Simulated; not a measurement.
# Cs2Y2Cd2Se6, r2SCAN: a self-consistent calculation at fixed positions

Program: an electronic-structure code (development build), plane waves with its own PAW datasets. The cell matches entry 4313788 of the Crystallography Open Database, at 1.010 times its volume per atom.

## Input

Lengths are in Å, energies in eV and positions fractional. Keys for the starting density, mixing and convergence are left out.

```yaml
crystal:
  lattice:
    - [4.252211, 0.0, 0.0]
    - [2.126105, -7.934898, 0.0]
    - [0.0, 0.0, -11.099427]
  atoms:
    - { symbol: Cs, position: [0.74239, 0.51522, 0.75] }
    - { symbol: Cs, position: [0.25761, 0.48478, 0.25] }
    - { symbol: "Y", position: [0.0, 0.0, 0.0] }
    - { symbol: "Y", position: [0.0, 0.0, 0.5] }
    - { symbol: Cd, position: [0.45766, 0.08468, 0.75] }
    - { symbol: Cd, position: [0.54234, 0.91532, 0.25] }
    - { symbol: Se, position: [0.37962, 0.24076, 0.95493] }
    - { symbol: Se, position: [0.62038, 0.75924, 0.45493] }
    - { symbol: Se, position: [0.62038, 0.75924, 0.04507] }
    - { symbol: Se, position: [0.37962, 0.24076, 0.54507] }
    - { symbol: Se, position: [0.05921, 0.88158, 0.75] }
    - { symbol: Se, position: [0.94079, 0.11842, 0.25] }
kpoints:
  mp_grid: { grid: [5, 3, 2], shift: [0.5, 0.0, 0.5] }
magnetization:
  spin_polarized: false
scf:
  occupations: { method: fermi_dirac }
  lower_state_search: "off"
hamiltonian:
  pseudopotentials: { kind: paw }
  xc: r2scan
basis:
  ecutwfc: 500
```

## Result

- Free energy: -68515.8044 eV per cell, -5709.6504 eV per atom (its zero depends on the PAW datasets)
- Energy extrapolated to zero smearing: -68515.8044 eV per cell
- Valence electrons: 176
- k-points at the start of the run: 8
- Spin: not polarised

Electrons near each atom are the smooth valence density's integral over a sphere (radii in Å: Cs 1.40, Y 1.40, Cd 1.40, Se 1.40). The spheres may overlap, only waves up to 11 Å⁻¹ are summed, and the values aren't ionic charges.

| Atom | Electrons |
|---|---|
| Cs 1 | 6.70 |
| Cs 2 | 6.70 |
| Y 3 | 8.71 |
| Y 4 | 8.71 |
| Cd 5 | 18.84 |
| Cd 6 | 18.84 |
| Se 7 | 15.12 |
| Se 8 | 15.12 |
| Se 9 | 15.12 |
| Se 10 | 15.12 |
| Se 11 | 15.16 |
| Se 12 | 15.16 |

Long-wave Fourier components of the smooth valence density, as its integral over the cell times exp(-iG·r), in electrons:

| h k l | d, Å | Re | Im |
|---|---|---|---|
| 0 1 0 | 7.935 | 62.0 | 0.00 |
| 0 1 1 | 6.455 | 13.6 | 0.00 |
| 0 1 -1 | 6.455 | -13.6 | 0.00 |
| 0 0 2 | 5.550 | -10.9 | 0.00 |
| 0 1 2 | 4.548 | -20.1 | 0.00 |
| 0 1 -2 | 4.548 | -20.1 | 0.00 |
| 1 0 0 | 4.107 | -30.8 | 0.00 |
| 1 1 0 | 4.107 | -30.8 | 0.00 |
| 0 2 0 | 3.967 | -10.9 | 0.00 |
| 1 0 1 | 3.852 | 18.0 | 0.00 |
| 1 0 -1 | 3.852 | -18.0 | 0.00 |
| 1 1 1 | 3.852 | -18.0 | 0.00 |
| 1 1 -1 | 3.852 | 18.0 | 0.00 |
| 0 2 1 | 3.736 | 5.08 | 0.00 |

This state isn't known to be the ground state.
